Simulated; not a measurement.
# O2S2La2Cu2, a composed functional: a self-consistent calculation at fixed positions

Program: an electronic-structure code (development build), plane waves with its own PAW datasets. The cell is strained, with displaced atoms. It was generated, and needn't be a real material.

## Input

Lengths are in Å, energies in eV and positions fractional. Keys for the starting density, mixing and convergence are left out.

```yaml
crystal:
  lattice:
    - [3.939759, -0.006895, 0.036156]
    - [-0.006895, 4.074771, 0.002622]
    - [0.077062, 0.005589, 8.419223]
  atoms:
    - { symbol: O, position: [0.239689, 0.699763, 0.985237] }
    - { symbol: O, position: [0.818843, 0.311772, 0.998622] }
    - { symbol: S, position: [0.229707, 0.233061, 0.656503] }
    - { symbol: S, position: [0.778254, 0.741028, 0.338501] }
    - { symbol: La, position: [0.239398, 0.268879, 0.179669] }
    - { symbol: La, position: [0.743273, 0.77325, 0.83568] }
    - { symbol: Cu, position: [0.227931, 0.730597, 0.500634] }
    - { symbol: Cu, position: [0.751615, 0.225935, 0.488808] }
kpoints:
  mp_grid: { grid: [3, 3, 1], shift: [0, 0, 0] }
magnetization:
  spin_polarized: false
scf:
  occupations: { method: cold, width: 0.0187 }
hamiltonian:
  pseudopotentials: { kind: paw }
  xc: { preset: r2scan0, exx: 0.104 }
basis:
  ecutwfc: 500
```

## Result

The hybrid ran on the mesh above. Its free energy and density were then corrected to a 5×5×2 mesh, by adding the change that an r2SCAN run showed between the two meshes.

- Free energy: -28749.3405 eV per cell, -3593.6676 eV per atom (its zero depends on the PAW datasets)
- Valence electrons: 84
- k-points at the start of the run: 5
- Spin: not polarised

Electrons near each atom are the smooth valence density's integral over a sphere (radii in Å: O 0.95, S 1.32, La 1.40, Cu 1.40). The spheres may overlap, only waves up to 11 Å⁻¹ are summed, and the values aren't ionic charges.

| Atom | Electrons |
|---|---|
| O 1 | 5.71 |
| O 2 | 5.70 |
| S 3 | 5.47 |
| S 4 | 5.54 |
| La 5 | 8.17 |
| La 6 | 8.21 |
| Cu 7 | 18.68 |
| Cu 8 | 18.66 |

Long-wave Fourier components of the smooth valence density, as the integral over the cell of the density times exp(-iG·r), in electrons:

| h k l | d, Å | Re | Im |
|---|---|---|---|
| 0 0 1 | 8.418 | -21.7 | -1.10 |
| 0 0 2 | 4.209 | 33.2 | 3.85 |
| 0 1 0 | 4.075 | -2.81 | 0.19 |
| 1 0 0 | 3.939 | 6.25 | -0.35 |
| 0 1 1 | 3.670 | -8.95 | 1.98 |
| 0 1 -1 | 3.666 | 1.07 | -0.86 |
| 1 0 1 | 3.593 | -2.28 | -0.60 |
| 1 0 -1 | 3.543 | 1.35 | 0.62 |
| 0 1 2 | 2.930 | -12.2 | 1.18 |
| 0 1 -2 | 2.926 | 6.76 | 0.19 |
| 1 0 2 | 2.903 | -8.17 | -0.03 |
| 1 0 -2 | 2.850 | 15.5 | 0.24 |
| 1 -1 0 | 2.837 | -25.1 | 4.18 |
| 1 1 0 | 2.827 | 23.1 | 4.39 |

This state isn't known to be the ground state.
